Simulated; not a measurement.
# Pd3Cm, PBE: a self-consistent calculation at fixed positions

Program: an electronic-structure code (development build), plane waves with its own PAW datasets. The cell matches entry 1524326 of the Crystallography Open Database, at 1.030 times its volume per atom.

## Input

Lengths are in Å, energies in eV and positions fractional. Keys for the starting density, mixing and convergence are left out.

```yaml
crystal:
  lattice:
    - [4.18765911, 0.0, 0.0]
    - [0.0, 4.18765911, 0.0]
    - [0.0, 0.0, 4.18765911]
  atoms:
    - { symbol: Pd, position: [0.0, 0.5, 0.5], spin: 1.0 }
    - { symbol: Pd, position: [0.5, 0.0, 0.5], spin: -1.0 }
    - { symbol: Pd, position: [0.5, 0.5, 0.0], spin: 1.0 }
    - { symbol: Cm, position: [0.0, 0.0, 0.0], spin: -7.0 }
kpoints:
  mp_grid: { grid: [4, 4, 4], shift: [0.0, 0.0, 0.0] }
magnetization:
  spin_polarized: true
scf:
  occupations: { method: fermi_dirac }
hamiltonian:
  pseudopotentials: { kind: paw }
  xc: pbe
basis:
  ecutwfc: 420
```

## Result

- Free energy: -37116.0136 eV per cell, -9279.0034 eV per atom (its zero depends on the PAW datasets)
- Energy extrapolated to zero smearing: -37115.9962 eV per cell
- Valence electrons: 72
- k-points at the start of the run: 18
- Spin: collinear
- Total spin moment of the cell: about -7.0 μB

Electrons near each atom are the smooth valence density's integral over a sphere (radii in Å: Pd 1.40, Cm 1.40). The spheres may overlap, only waves up to 11 Å⁻¹ are summed, and the values aren't ionic charges. The spin moments are the program's own, from other spheres that don't overlap.

| Atom | Electrons | Spin moment, μB |
|---|---|---|
| Pd 1 | 17.28 | -0.04 |
| Pd 2 | 17.28 | -0.04 |
| Pd 3 | 17.28 | -0.04 |
| Cm 4 | 15.49 | -6.67 |

Long-wave Fourier components of the smooth valence density, as its integral over the cell times exp(-iG·r), in electrons:

| h k l | d, Å | Re | Im |
|---|---|---|---|
| 0 0 1 | 4.188 | -1.73 | 0.00 |
| 0 1 0 | 4.188 | -1.73 | 0.00 |
| 1 0 0 | 4.188 | -1.73 | 0.00 |
| 0 1 1 | 2.961 | -2.10 | 0.00 |
| 0 1 -1 | 2.961 | -2.10 | 0.00 |
| 1 0 1 | 2.961 | -2.10 | 0.00 |
| 1 0 -1 | 2.961 | -2.10 | 0.00 |
| 1 1 0 | 2.961 | -2.10 | 0.00 |
| 1 -1 0 | 2.961 | -2.10 | 0.00 |
| 1 1 1 | 2.418 | 35.8 | 0.00 |
| 1 1 -1 | 2.418 | 35.8 | 0.00 |
| 1 -1 1 | 2.418 | 35.8 | 0.00 |
| 1 -1 -1 | 2.418 | 35.8 | 0.00 |
| 0 0 2 | 2.094 | 29.7 | 0.00 |

This state isn't known to be the ground state. An open f shell has many self-consistent states, and a run often ends in a higher one.
